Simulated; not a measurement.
# Zn2Te2Cd, r2SCAN: a self-consistent calculation at fixed positions

Program: an electronic-structure code (development build), plane waves with its own PAW datasets. The cell is a crystal's, with a point defect. It was generated, and needn't be a real material.

## Input

Lengths are in Å, energies in eV and positions fractional. Keys for the starting density, mixing and convergence are left out.

```yaml
crystal:
  lattice:
    - [-3.275122, -0.033307, 3.15738]
    - [3.333292, 0.087755, 3.21555]
    - [0.121062, 6.639144, 0.054449]
  atoms:
    - { symbol: Zn, position: [0.982449, 0.974213, 0.021525] }
    - { symbol: Zn, position: [0.500795, 0.461363, 0.471383] }
    - { symbol: Te, position: [0.018257, 0.983707, 0.496192] }
    - { symbol: Te, position: [0.532591, 0.467491, 0.027287] }
    - { symbol: Cd, position: [0.036952, 0.452514, 0.177756] }
kpoints:
  mp_grid: { grid: [4, 4, 3], shift: [0.0, 0.0, 0.5] }
magnetization:
  spin_polarized: false
scf:
  occupations: { method: fermi_dirac }
  lower_state_search: "off"
hamiltonian:
  pseudopotentials: { kind: paw }
  xc: r2scan
basis:
  ecutwfc: 500
```

## Result

- Free energy: -28907.2427 eV per cell, -5781.4485 eV per atom (its zero depends on the PAW datasets)
- Energy extrapolated to zero smearing: -28907.2150 eV per cell
- Valence electrons: 76
- k-points at the start of the run: 26
- Spin: not polarised

Electrons near each atom are the smooth valence density's integral over a sphere (radii in Å: Zn 1.40, Te 1.40, Cd 1.40). The spheres may overlap, only waves up to 11 Å⁻¹ are summed, and the values aren't ionic charges.

| Atom | Electrons |
|---|---|
| Zn 1 | 11.06 |
| Zn 2 | 10.86 |
| Te 3 | 14.00 |
| Te 4 | 14.29 |
| Cd 5 | 19.15 |

Long-wave Fourier components of the smooth valence density, as its integral over the cell times exp(-iG·r), in electrons:

| h k l | d, Å | Re | Im |
|---|---|---|---|
| 0 0 1 | 6.635 | 7.81 | -22.5 |
| 0 1 0 | 4.626 | -15.4 | -6.91 |
| 1 0 0 | 4.546 | 16.1 | -1.56 |
| 0 1 1 | 3.863 | -15.1 | 13.6 |
| 1 0 -1 | 3.774 | 5.78 | 14.3 |
| 0 1 -1 | 3.730 | -5.51 | -16.6 |
| 1 0 1 | 3.727 | 0.54 | -8.38 |
| 0 0 2 | 3.318 | 27.8 | -13.5 |
| 1 -1 0 | 3.302 | 24.3 | -1.63 |
| 1 1 0 | 3.186 | 22.6 | 3.29 |
| 1 -1 -1 | 3.000 | -10.4 | -3.17 |
| 1 -1 1 | 2.914 | -0.42 | 8.79 |
| 1 1 1 | 2.890 | -5.95 | 7.38 |
| 1 1 -1 | 2.854 | -5.66 | -7.34 |

This state isn't known to be the ground state.
